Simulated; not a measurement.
# Se4In2Zn, a composed functional: a self-consistent calculation at fixed positions

Program: an electronic-structure code (development build), plane waves with its own PAW datasets. The cell is a slab in vacuum. It was generated, and needn't be a real material.

## Input

Lengths are in Å, energies in eV and positions fractional. Keys for the starting density, mixing and convergence are left out.

```yaml
crystal:
  lattice:
    - [5.541197, 0.0, 0.0]
    - [-0.003106, 5.537235, 0.0]
    - [0.0, 0.0, 21.15128131]
  atoms:
    - { symbol: Se, position: [0.446232, 0.449985, 0.40623893] }
    - { symbol: Se, position: [0.936827, 0.394337, 0.54754362] }
    - { symbol: Se, position: [0.973307, 0.906993, 0.40186691] }
    - { symbol: Se, position: [0.418473, 0.979029, 0.53633597] }
    - { symbol: In, position: [0.192958, 0.681324, 0.59813309] }
    - { symbol: Zn, position: [0.190094, 0.185945, 0.4726319] }
    - { symbol: In, position: [0.711041, 0.686615, 0.48293179] }
kpoints:
  mp_grid: { grid: [3, 3, 1], shift: [0.5, 0.0, 0.0] }
magnetization:
  spin_polarized: false
scf:
  occupations: { method: fermi_dirac }
  lower_state_search: "off"
hamiltonian:
  pseudopotentials: { kind: paw }
  xc: { exchange: { rpbe: 0.86, rpw86: 0.14 }, correlation: lyp }
efield:
  axis: 3
  dipole_correction: true
basis:
  ecutwfc: 420
```

## Result

- Free energy: -36460.8796 eV per cell, -5208.6971 eV per atom (its zero depends on the PAW datasets)
- Energy extrapolated to zero smearing: -36460.7959 eV per cell
- Valence electrons: 102
- k-points at the start of the run: 5
- Spin: not polarised

Electrons near each atom are the smooth valence density's integral over a sphere (radii in Å: Se 1.40, In 1.40, Zn 1.40). The spheres may overlap, only waves up to 11 Å⁻¹ are summed, and the values aren't ionic charges.

| Atom | Electrons |
|---|---|
| Se 1 | 14.89 |
| Se 2 | 15.25 |
| Se 3 | 14.89 |
| Se 4 | 15.32 |
| In 5 | 11.55 |
| Zn 6 | 11.62 |
| In 7 | 11.65 |

Long-wave Fourier components of the smooth valence density, as the integral over the cell of the density times exp(-iG·r), in electrons:

| h k l | d, Å | Re | Im |
|---|---|---|---|
| 0 0 1 | 21.151 | -91.6 | -5.79 |
| 0 0 2 | 10.576 | 64.4 | 8.34 |
| 0 0 3 | 7.050 | -30.9 | -5.90 |
| 1 0 0 | 5.541 | 6.29 | -13.2 |
| 0 1 0 | 5.537 | -3.24 | 6.40 |
| 1 0 1 | 5.360 | -1.05 | 13.1 |
| 1 0 -1 | 5.360 | -8.87 | 8.79 |
| 0 1 1 | 5.357 | 0.24 | -6.50 |
| 0 1 -1 | 5.357 | 4.13 | -1.99 |
| 0 0 4 | 5.288 | 2.32 | -0.95 |
| 1 0 2 | 4.908 | -4.31 | -8.75 |
| 1 0 -2 | 4.908 | 7.43 | -1.46 |
| 0 1 2 | 4.905 | 3.28 | 2.26 |
| 0 1 -2 | 4.905 | -2.14 | -4.40 |

This state isn't known to be the ground state.
